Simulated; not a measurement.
# NdRh2Ge2, revPBE: a self-consistent calculation at fixed positions

Program: an electronic-structure code (development build), plane waves with its own PAW datasets. The cell is strained, with displaced atoms. It was generated, and needn't be a real material.

## Input

Lengths are in Å, energies in eV and positions fractional. Keys for the starting density, mixing and convergence are left out.

```yaml
crystal:
  lattice:
    - [-0.011929, 4.289843, 0.044455]
    - [4.163668, -0.011929, 0.016417]
    - [2.055386, 2.083493, -5.250861]
  atoms:
    - { symbol: Nd, position: [0.007884, 0.0276, 0.990374], spin: 3, spin_axis: [-0.04462, -0.95843, -0.28181] }
    - { symbol: Rh, position: [0.76039, 0.290604, 0.474725], spin: 1, spin_axis: [-0.08987, 0.1858, 0.97847] }
    - { symbol: Rh, position: [0.294541, 0.745413, 0.504767], spin: 1, spin_axis: [-0.80786, 0.08949, -0.58254] }
    - { symbol: Ge, position: [0.389071, 0.374178, 0.242611] }
    - { symbol: Ge, position: [0.571703, 0.643658, 0.727504] }
kpoints:
  mp_grid: { grid: [5, 5, 4], shift: [0.0, 0.0, 0.5] }
magnetization:
  noncollinear: true
  spin_orbit: false
scf:
  occupations: { method: fermi_dirac }
hamiltonian:
  pseudopotentials: { kind: paw }
  xc: revpbe
basis:
  ecutwfc: 420
```

## Result

- Free energy: -28755.3941 eV per cell, -5751.0788 eV per atom (its zero depends on the PAW datasets)
- Energy extrapolated to zero smearing: -28755.3158 eV per cell
- Valence electrons: 76
- k-points at the start of the run: 100
- Spin: spinor wavefunctions
- Total spin moment of the cell: about (-0.2, -3.4, -1.0) μB

Electrons near each atom are the smooth valence density's integral over a sphere (radii in Å: Nd 1.40, Rh 1.40, Ge 1.40). The spheres may overlap, only waves up to 11 Å⁻¹ are summed, and the values aren't ionic charges. The spin moments are the program's own, under a smooth weight round each atom that overlaps its neighbours', so an atom can show some of a neighbour's spin and they needn't add up to the total.

| Atom | Electrons | Spin moment (x, y, z), μB |
|---|---|---|
| Nd 1 | 11.50 | -0.14, -2.95, -0.85 |
| Rh 2 | 16.39 | 0.00, -0.01, 0.00 |
| Rh 3 | 16.69 | 0.00, -0.01, 0.00 |
| Ge 4 | 13.28 | 0.00, 0.00, 0.00 |
| Ge 5 | 13.83 | 0.00, -0.01, 0.00 |

Long-wave Fourier components of the smooth valence density, as its integral over the cell times exp(-iG·r), in electrons:

| h k l | d, Å | Re | Im |
|---|---|---|---|
| 0 0 1 | 5.280 | -19.5 | -1.33 |
| 1 0 0 | 4.003 | -12.5 | -2.26 |
| 1 0 1 | 3.945 | 3.07 | -2.86 |
| 0 1 0 | 3.884 | -9.69 | -0.27 |
| 0 1 1 | 3.863 | -5.99 | -1.63 |
| 1 -1 0 | 2.996 | 4.03 | 5.40 |
| 1 1 1 | 2.979 | 4.24 | 6.71 |
| 1 0 -1 | 2.749 | 16.7 | -0.39 |
| 0 1 -1 | 2.699 | 24.0 | -4.27 |
| 1 0 2 | 2.694 | 15.2 | 5.58 |
| 0 1 2 | 2.678 | 19.6 | 1.47 |
| 0 0 2 | 2.640 | 6.33 | -0.33 |
| 1 1 0 | 2.617 | 26.0 | -6.35 |
| 1 -1 -1 | 2.616 | 27.8 | -1.64 |

This state isn't known to be the ground state. An open f shell has many self-consistent states, and a run often ends in a higher one.
